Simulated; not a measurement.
# Pb4Br8, LDA: a self-consistent calculation at fixed positions

Program: an electronic-structure code (development build), plane waves with its own PAW datasets. The cell is a known structure type with other elements put in, then strained and with its atoms displaced. It was generated, and needn't be a real material. It carries a charge of -2 e.

## Input

Lengths are in Å, energies in eV and positions fractional. Keys for the starting density, mixing and convergence are left out.

```yaml
crystal:
  lattice:
    - [9.539731, 0.094739, -0.028805]
    - [0.07982, 8.028913, -0.042723]
    - [-0.014435, -0.02541, 4.705869]
  atoms:
    - { symbol: Pb, position: [0.093354, 0.260457, 0.320686] }
    - { symbol: Pb, position: [0.917762, 0.754967, 0.781904] }
    - { symbol: Pb, position: [0.636686, 0.285561, 0.741645] }
    - { symbol: Pb, position: [0.39612, 0.72988, 0.219092] }
    - { symbol: Br, position: [0.02047, 0.831008, 0.216744] }
    - { symbol: Br, position: [0.983157, 0.150333, 0.769538] }
    - { symbol: Br, position: [0.548754, 0.622602, 0.67137] }
    - { symbol: Br, position: [0.482102, 0.381589, 0.277573] }
    - { symbol: Br, position: [0.837889, 0.474446, 0.20273] }
    - { symbol: Br, position: [0.164816, 0.541751, 0.736504] }
    - { symbol: Br, position: [0.330814, 0.018374, 0.604863] }
    - { symbol: Br, position: [0.67171, 0.978705, 0.197712] }
kpoints:
  mp_grid: { grid: [2, 3, 4], shift: [0.5, 0.5, 0.5] }
magnetization:
  spin_polarized: false
scf:
  occupations: { method: methfessel_paxton, width: 0.1492 }
  lower_state_search: "off"
hamiltonian:
  pseudopotentials: { kind: paw }
  xc: lda
total_charge: -2
basis:
  ecutwfc: 420
```

## Result

- Free energy: -67952.3375 eV per cell, -5662.6948 eV per atom (its zero depends on the PAW datasets)
- Energy extrapolated to zero smearing: -67952.3357 eV per cell
- Valence electrons: 114
- k-points at the start of the run: 12
- Spin: not polarised

Electrons near each atom are the smooth valence density's integral over a sphere (radii in Å: Pb 1.40, Br 1.40). The spheres may overlap, only waves up to 11 Å⁻¹ are summed, and the values aren't ionic charges.

| Atom | Electrons |
|---|---|
| Pb 1 | 12.03 |
| Pb 2 | 12.16 |
| Pb 3 | 11.95 |
| Pb 4 | 11.95 |
| Br 5 | 6.34 |
| Br 6 | 6.21 |
| Br 7 | 6.21 |
| Br 8 | 6.21 |
| Br 9 | 6.09 |
| Br 10 | 6.09 |
| Br 11 | 6.07 |
| Br 12 | 6.05 |

Long-wave Fourier components of the smooth valence density, as the integral over the cell of the density times exp(-iG·r), in electrons:

| h k l | d, Å | Re | Im |
|---|---|---|---|
| 1 0 0 | 9.538 | 4.01 | 2.26 |
| 0 1 0 | 8.027 | -6.88 | 1.47 |
| 1 1 0 | 6.203 | 9.07 | -1.89 |
| 1 -1 0 | 6.083 | 1.67 | -0.57 |
| 2 0 0 | 4.769 | 19.0 | -2.70 |
| 0 0 1 | 4.706 | -3.78 | -0.95 |
| 1 0 -1 | 4.230 | 14.7 | 3.38 |
| 1 0 1 | 4.210 | -9.06 | 10.6 |
| 2 1 0 | 4.136 | -30.9 | 7.36 |
| 0 1 -1 | 4.079 | -1.23 | 8.77 |
| 2 -1 0 | 4.065 | 26.8 | -1.82 |
| 0 1 1 | 4.041 | 1.27 | 7.24 |
| 0 2 0 | 4.014 | -23.6 | 2.50 |
| 1 1 -1 | 3.771 | 17.5 | 3.76 |

This state isn't known to be the ground state.
